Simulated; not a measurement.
# BBi3, PBE with spin-orbit coupling: a self-consistent calculation at fixed positions

Program: an electronic-structure code (development build), plane waves with its own PAW datasets. The cell is a known structure type with other elements put in, at an estimated volume. It was generated, and needn't be a real material.

## Input

Lengths are in Å, energies in eV and positions fractional. Keys for the starting density, mixing and convergence are left out.

```yaml
crystal:
  lattice:
    - [4.572013, 0.0, 0.0]
    - [0.0, 4.572013, 0.0]
    - [0.0, 0.0, 4.572013]
  atoms:
    - { symbol: B, position: [0.0, 0.0, 0.0] }
    - { symbol: Bi, position: [0.0, 0.5, 0.5] }
    - { symbol: Bi, position: [0.5, 0.0, 0.5] }
    - { symbol: Bi, position: [0.5, 0.5, 0.0] }
kpoints:
  mp_grid: { grid: [4, 4, 4], shift: [0.0, 0.0, 0.0] }
magnetization:
  noncollinear: true
  spin_orbit: true
scf:
  occupations: { method: fermi_dirac, width: 0.0293 }
hamiltonian:
  pseudopotentials: { kind: paw_fr }
  xc: pbe
basis:
  ecutwfc: 420
```

## Result

- Free energy: -37466.2702 eV per cell, -9366.5675 eV per atom (its zero depends on the PAW datasets)
- Energy extrapolated to zero smearing: -37466.2579 eV per cell
- Valence electrons: 48
- k-points at the start of the run: 10
- Spin: spinor wavefunctions, with every site's spin moment under 0.01 μB

Electrons near each atom are the smooth valence density's integral over a sphere (radii in Å: B 1.15, Bi 1.40). The spheres may overlap, only waves up to 11 Å⁻¹ are summed, and the values aren't ionic charges.

| Atom | Electrons |
|---|---|
| B 1 | 2.07 |
| Bi 2 | 12.89 |
| Bi 3 | 12.89 |
| Bi 4 | 12.89 |

Long-wave Fourier components of the smooth valence density, as its integral over the cell times exp(-iG·r), in electrons:

| h k l | d, Å | Re | Im |
|---|---|---|---|
| 0 0 1 | 4.572 | -8.94 | 0.00 |
| 0 1 0 | 4.572 | -8.94 | 0.00 |
| 1 0 0 | 4.572 | -8.94 | 0.00 |
| 0 1 1 | 3.233 | -7.12 | 0.00 |
| 0 1 -1 | 3.233 | -7.12 | 0.00 |
| 1 0 1 | 3.233 | -7.12 | 0.00 |
| 1 0 -1 | 3.233 | -7.12 | 0.00 |
| 1 1 0 | 3.233 | -7.12 | 0.00 |
| 1 -1 0 | 3.233 | -7.12 | 0.00 |
| 1 1 1 | 2.640 | 21.3 | 0.00 |
| 1 1 -1 | 2.640 | 21.3 | 0.00 |
| 1 -1 1 | 2.640 | 21.3 | 0.00 |
| 1 -1 -1 | 2.640 | 21.3 | 0.00 |
| 0 0 2 | 2.286 | 17.2 | 0.00 |

This state isn't known to be the ground state.
